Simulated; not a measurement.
# P6N10, a composed functional: a self-consistent calculation at fixed positions

Program: an electronic-structure code (development build), plane waves with its own PAW datasets. The cell matches entry 6000643 of the Crystallography Open Database, at 1.039 times its volume per atom.

## Input

Lengths are in Å, energies in eV and positions fractional. Keys for the starting density, mixing and convergence are left out.

```yaml
crystal:
  lattice:
    - [4.111989, 2.954238, 0.0]
    - [4.111989, -2.954238, 0.0]
    - [-0.07327, -2.954238, -8.351154]
  atoms:
    - { symbol: P, position: [0.5182, 0.4818, 0.0] }
    - { symbol: P, position: [0.9818, 0.5182, 0.5] }
    - { symbol: P, position: [0.027, 0.936, 0.691] }
    - { symbol: P, position: [0.127, 0.336, 0.191] }
    - { symbol: P, position: [0.4614, 0.0726, 0.804] }
    - { symbol: P, position: [0.3766, 0.6574, 0.304] }
    - { symbol: "N", position: [0.737, 0.012, 0.731] }
    - { symbol: "N", position: [0.243, 0.006, 0.231] }
    - { symbol: "N", position: [0.02, 0.788, 0.55] }
    - { symbol: "N", position: [0.838, 0.47, 0.05] }
    - { symbol: "N", position: [0.423, 0.251, 0.934] }
    - { symbol: "N", position: [0.685, 0.489, 0.434] }
    - { symbol: "N", position: [0.346, 0.791, 0.853] }
    - { symbol: "N", position: [0.144, 0.493, 0.353] }
    - { symbol: "N", position: [0.143, 0.221, 0.652] }
    - { symbol: "N", position: [0.373, 0.491, 0.152] }
kpoints:
  mp_grid: { grid: [4, 4, 2], shift: [0.0, 0.5, 0.5] }
magnetization:
  spin_polarized: false
scf:
  occupations: { method: fermi_dirac }
  lower_state_search: "off"
hamiltonian:
  pseudopotentials: { kind: paw }
  xc: { exchange: r2scan, correlation: pbesol }
basis:
  ecutwfc: 500
```

## Result

- Free energy: -8435.9543 eV per cell, -527.2471 eV per atom (its zero depends on the PAW datasets)
- Energy extrapolated to zero smearing: -8435.9543 eV per cell
- Valence electrons: 80
- k-points at the start of the run: 16
- Spin: not polarised

Electrons near each atom are the smooth valence density's integral over a sphere (radii in Å: P 1.39, N 1.02). The spheres may overlap, only waves up to 11 Å⁻¹ are summed, and the values aren't ionic charges.

| Atom | Electrons |
|---|---|
| P 1 | 7.90 |
| P 2 | 7.90 |
| P 3 | 7.62 |
| P 4 | 7.62 |
| P 5 | 7.31 |
| P 6 | 7.31 |
| N 7 | 5.46 |
| N 8 | 5.46 |
| N 9 | 5.48 |
| N 10 | 5.48 |
| N 11 | 5.47 |
| N 12 | 5.47 |
| N 13 | 5.44 |
| N 14 | 5.44 |
| N 15 | 5.50 |
| N 16 | 5.50 |

Long-wave Fourier components of the smooth valence density, as its integral over the cell times exp(-iG·r), in electrons:

| h k l | d, Å | Re | Im |
|---|---|---|---|
| 0 1 0 | 4.618 | -9.11 | -2.52 |
| 1 0 -1 | 4.618 | -9.11 | -2.52 |
| 0 1 1 | 4.606 | -0.78 | 12.8 |
| 1 0 0 | 4.606 | 0.78 | -12.8 |
| 0 0 2 | 4.176 | -3.25 | -0.83 |
| 1 1 -1 | 3.702 | 6.74 | -0.98 |
| 1 1 1 | 3.676 | -3.90 | -2.70 |
| 0 1 -1 | 3.644 | -0.89 | -22.3 |
| 1 0 -2 | 3.644 | 0.89 | 22.3 |
| 1 0 1 | 3.626 | -20.0 | -2.49 |
| 0 1 2 | 3.626 | -20.0 | -2.49 |
| 1 -1 -1 | 2.954 | -0.19 | 0.00 |
| 1 -1 0 | 2.785 | 1.09 | -4.20 |
| 1 -1 -2 | 2.785 | -1.09 | -4.20 |

This state isn't known to be the ground state.
